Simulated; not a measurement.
# AgAsSe2, r2SCAN with spin-orbit coupling: a self-consistent calculation at fixed positions

Program: an electronic-structure code (development build), plane waves with its own PAW datasets. The cell is strained, with displaced atoms. It was generated, and needn't be a real material.

## Input

Lengths are in Å, energies in eV and positions fractional. Keys for the starting density, mixing and convergence are left out.

```yaml
crystal:
  lattice:
    - [3.899667, -0.005328, 0.01179]
    - [-1.954448, 3.379434, -0.022295]
    - [-1.930918, 1.095396, 6.783088]
  atoms:
    - { symbol: Ag, position: [0.433481, 0.568824, 0.468759] }
    - { symbol: As, position: [0.979137, 0.002011, 0.018441] }
    - { symbol: Se, position: [0.193573, 0.671787, 0.763961] }
    - { symbol: Se, position: [0.860081, 0.383628, 0.239342] }
kpoints:
  mp_grid: { grid: [5, 5, 3], shift: [0.0, 0.0, 0.5] }
magnetization:
  noncollinear: true
  spin_orbit: true
scf:
  occupations: { method: fermi_dirac, width: 0.0259 }
hamiltonian:
  pseudopotentials: { kind: paw_fr }
  xc: r2scan
basis:
  ecutwfc: 500
```

## Result

- Free energy: -23406.6163 eV per cell, -5851.6541 eV per atom (its zero depends on the PAW datasets)
- Energy extrapolated to zero smearing: -23406.6154 eV per cell
- Valence electrons: 66
- k-points at the start of the run: 38
- Spin: spinor wavefunctions, with every site's spin moment under 0.01 μB

Electrons near each atom are the smooth valence density's integral over a sphere (radii in Å: Ag 1.40, As 1.40, Se 1.40). The spheres may overlap, only waves up to 11 Å⁻¹ are summed, and the values aren't ionic charges.

| Atom | Electrons |
|---|---|
| Ag 1 | 18.08 |
| As 2 | 13.76 |
| Se 3 | 14.90 |
| Se 4 | 15.25 |

Long-wave Fourier components of the smooth valence density, as the integral over the cell of the density times exp(-iG·r), in electrons:

| h k l | d, Å | Re | Im |
|---|---|---|---|
| 0 0 1 | 6.794 | -1.26 | -4.93 |
| 0 0 2 | 3.397 | -0.14 | 3.31 |
| 0 1 0 | 3.337 | -15.8 | 7.98 |
| 1 -1 -1 | 3.330 | 1.01 | -5.55 |
| 1 0 0 | 3.328 | 9.52 | -6.14 |
| 1 -1 0 | 3.219 | -3.50 | 11.4 |
| 1 0 -1 | 3.202 | 4.46 | 8.39 |
| 0 1 1 | 3.196 | 4.55 | -0.91 |
| 0 1 -1 | 2.827 | 34.4 | -8.68 |
| 1 0 1 | 2.813 | 37.9 | 3.81 |
| 1 -1 -2 | 2.804 | 40.4 | 9.35 |
| 1 -1 1 | 2.615 | -0.91 | -9.53 |
| 1 0 -2 | 2.598 | -15.0 | 4.70 |
| 0 1 2 | 2.588 | 6.89 | -3.61 |

This state isn't known to be the ground state.
